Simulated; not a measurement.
# Sm3In, LDA: a self-consistent calculation at fixed positions

Program: an electronic-structure code (development build), plane waves with its own PAW datasets. The cell matches entry 1539139 of the Crystallography Open Database, at 1.047 times its volume per atom.

## Input

Lengths are in Å, energies in eV and positions fractional. Keys for the starting density, mixing and convergence are left out.

```yaml
crystal:
  lattice:
    - [4.97561, 0.0, 0.0]
    - [0.0, 4.97561, 0.0]
    - [0.0, 0.0, 4.97561]
  atoms:
    - { symbol: Sm, position: [0.0, 0.5, 0.5] }
    - { symbol: Sm, position: [0.5, 0.0, 0.5] }
    - { symbol: Sm, position: [0.5, 0.5, 0.0] }
    - { symbol: In, position: [0.0, 0.0, 0.0] }
kpoints:
  mp_grid: { grid: [4, 4, 4], shift: [0.0, 0.0, 0.0] }
magnetization:
  spin_polarized: false
scf:
  occupations: { method: tetrahedron }
  lower_state_search: "off"
hamiltonian:
  pseudopotentials: { kind: paw }
  xc: lda
basis:
  ecutwfc: 420
```

## Result

- Free energy: -29589.5475 eV per cell, -7397.3869 eV per atom (its zero depends on the PAW datasets)
- Valence electrons: 61
- k-points at the start of the run: 10
- Spin: not polarised

Electrons near each atom are the smooth valence density's integral over a sphere (radii in Å: Sm 1.40, In 1.40). The spheres may overlap, only waves up to 11 Å⁻¹ are summed, and the values aren't ionic charges.

| Atom | Electrons |
|---|---|
| Sm 1 | 13.74 |
| Sm 2 | 13.74 |
| Sm 3 | 13.74 |
| In 4 | 11.50 |

Long-wave Fourier components of the smooth valence density, as its integral over the cell times exp(-iG·r), in electrons:

| h k l | d, Å | Re | Im |
|---|---|---|---|
| 0 0 1 | 4.976 | -1.88 | 0.00 |
| 0 1 0 | 4.976 | -1.88 | 0.00 |
| 1 0 0 | 4.976 | -1.88 | 0.00 |
| 0 1 1 | 3.518 | -1.28 | 0.00 |
| 0 1 -1 | 3.518 | -1.28 | 0.00 |
| 1 0 1 | 3.518 | -1.28 | 0.00 |
| 1 0 -1 | 3.518 | -1.28 | 0.00 |
| 1 1 0 | 3.518 | -1.28 | 0.00 |
| 1 -1 0 | 3.518 | -1.28 | 0.00 |
| 1 1 1 | 2.873 | 32.0 | 0.00 |
| 1 1 -1 | 2.873 | 32.0 | 0.00 |
| 1 -1 1 | 2.873 | 32.0 | 0.00 |
| 1 -1 -1 | 2.873 | 32.0 | 0.00 |
| 0 0 2 | 2.488 | 27.4 | 0.00 |

This state isn't known to be the ground state.
